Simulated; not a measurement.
# Co2VGa, r2SCAN +U with spin-orbit coupling: a self-consistent calculation at fixed positions

Program: an electronic-structure code (development build), plane waves with its own PAW datasets. The cell matches entry 1524871 of the Crystallography Open Database, at 1.012 times its volume per atom.

## Input

Lengths are in Å, energies in eV and positions fractional. Keys for the starting density, mixing and convergence are left out.

```yaml
crystal:
  lattice:
    - [0.0, 2.902708, 2.902708]
    - [2.902708, 0.0, 2.902708]
    - [2.902708, 2.902708, 0.0]
  atoms:
    - { symbol: Co, position: [0.25, 0.25, 0.25] }
    - { symbol: Co, position: [0.75, 0.75, 0.75] }
    - { symbol: V, position: [0.5, 0.5, 0.5] }
    - { symbol: Ga, position: [0.0, 0.0, 0.0] }
kpoints:
  mp_grid: { grid: [5, 5, 5], shift: [0.0, 0.0, 0.0] }
magnetization:
  noncollinear: true
  spin_orbit: true
scf:
  occupations: { method: fermi_dirac, width: 0.0456 }
hamiltonian:
  pseudopotentials: { kind: paw_fr }
  xc: r2scan
  hubbard:
    projectors: all-electron-ortho-atomic
    sites: [{ species: Co, l: d, u_eff: 4.92 }]
    double_counting: amf
basis:
  ecutwfc: 500
```

## Result

- Free energy: -16965.8125 eV per cell, -4241.4531 eV per atom (its zero depends on the PAW datasets)
- Energy extrapolated to zero smearing: -16965.8082 eV per cell
- Valence electrons: 60
- k-points at the start of the run: 63 (the crystal's symmetry wasn't imposed)
- Spin: spinor wavefunctions, with every site's spin moment under 0.01 μB

Electrons near each atom are the smooth valence density's integral over a sphere (radii in Å: Co 1.39, V 1.40, Ga 1.40). The spheres may overlap, only waves up to 11 Å⁻¹ are summed, and the values aren't ionic charges.

| Atom | Electrons |
|---|---|
| Co 1 | 16.82 |
| Co 2 | 16.82 |
| V 3 | 12.30 |
| Ga 4 | 12.45 |

Eigenvalues of the Hubbard occupation matrices (spin and orbital together):

- Co 1 3d: 0.26 0.26 0.90 0.90 0.90 0.90 0.90 0.90 0.93 0.93
- Co 2 3d: 0.26 0.26 0.90 0.90 0.90 0.90 0.90 0.90 0.93 0.93

Long-wave Fourier components of the smooth valence density, as its integral over the cell times exp(-iG·r), in electrons:

| h k l | d, Å | Re | Im |
|---|---|---|---|
| 0 0 1 | 3.352 | 0.67 | 0.00 |
| 0 1 0 | 3.352 | 0.67 | 0.00 |
| 1 0 0 | 3.352 | 0.67 | 0.00 |
| 1 1 1 | 3.352 | 0.67 | 0.00 |
| 0 1 1 | 2.903 | -7.72 | 0.00 |
| 1 0 1 | 2.903 | -7.72 | 0.00 |
| 1 1 0 | 2.903 | -7.72 | 0.00 |
| 0 1 -1 | 2.053 | 32.4 | 0.00 |
| 1 0 -1 | 2.053 | 32.4 | 0.00 |
| 1 1 2 | 2.053 | 32.4 | 0.00 |
| 1 2 1 | 2.053 | 32.4 | 0.00 |
| 1 -1 0 | 2.053 | 32.4 | 0.00 |
| 2 1 1 | 2.053 | 32.4 | 0.00 |
| 0 1 2 | 1.750 | 1.45 | 0.00 |

A later search on this cell and these settings reached a state 530 meV per atom lower, so the state above isn't the ground state.
